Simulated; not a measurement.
# Au2N2Nd2, r2SCAN: a self-consistent calculation at fixed positions

Program: an electronic-structure code (development build), plane waves with its own PAW datasets. The cell is disordered. It was generated, and needn't be a real material.

## Input

Lengths are in Å, energies in eV and positions fractional. Keys for the starting density, mixing and convergence are left out.

```yaml
crystal:
  lattice:
    - [5.259055, 0.648971, 0.103362]
    - [-0.479439, 4.609081, 0.130191]
    - [-0.406927, -0.01493, 4.85161]
  atoms:
    - { symbol: Au, position: [0.825155, 0.380299, 0.468295] }
    - { symbol: Au, position: [0.755567, 0.302087, 0.962842] }
    - { symbol: "N", position: [0.141477, 0.342851, 0.196622] }
    - { symbol: "N", position: [0.947822, 0.669134, 0.149818] }
    - { symbol: Nd, position: [0.497155, 0.840141, 0.236374] }
    - { symbol: Nd, position: [0.085488, 0.876168, 0.702289] }
kpoints:
  mp_grid: { grid: [4, 4, 4], shift: [0.5, 0.0, 0.0] }
magnetization:
  spin_polarized: false
scf:
  occupations: { method: fermi_dirac, width: 0.049 }
hamiltonian:
  pseudopotentials: { kind: paw }
  xc: r2scan
basis:
  ecutwfc: 500
```

## Result

- Free energy: -41778.1113 eV per cell, -6963.0186 eV per atom (its zero depends on the PAW datasets)
- Energy extrapolated to zero smearing: -41778.0066 eV per cell
- Valence electrons: 76
- k-points at the start of the run: 32
- Spin: not polarised

Electrons near each atom are the smooth valence density's integral over a sphere (radii in Å: Au 1.40, N 1.02, Nd 1.40). The spheres may overlap, only waves up to 11 Å⁻¹ are summed, and the values aren't ionic charges.

| Atom | Electrons |
|---|---|
| Au 1 | 18.34 |
| Au 2 | 18.20 |
| N 3 | 4.57 |
| N 4 | 4.76 |
| Nd 5 | 11.57 |
| Nd 6 | 11.60 |

Long-wave Fourier components of the smooth valence density, as its integral over the cell times exp(-iG·r), in electrons:

| h k l | d, Å | Re | Im |
|---|---|---|---|
| 1 0 0 | 5.288 | 13.3 | 22.9 |
| 0 0 1 | 4.856 | 1.80 | -7.39 |
| 0 1 0 | 4.632 | -8.32 | -9.91 |
| 1 0 -1 | 3.697 | -6.59 | -6.27 |
| 1 1 0 | 3.523 | 13.2 | -19.8 |
| 1 0 1 | 3.467 | -4.23 | 10.0 |
| 1 -1 0 | 3.447 | -26.4 | -9.41 |
| 0 1 1 | 3.412 | 4.59 | 1.90 |
| 0 1 -1 | 3.295 | 0.25 | -8.40 |
| 1 -1 -1 | 2.906 | -12.2 | -1.95 |
| 1 1 -1 | 2.874 | 9.02 | -8.53 |
| 1 1 1 | 2.829 | -3.62 | 22.4 |
| 1 -1 1 | 2.725 | 9.65 | 5.32 |
| 2 0 0 | 2.644 | -6.53 | 3.18 |

This state isn't known to be the ground state.
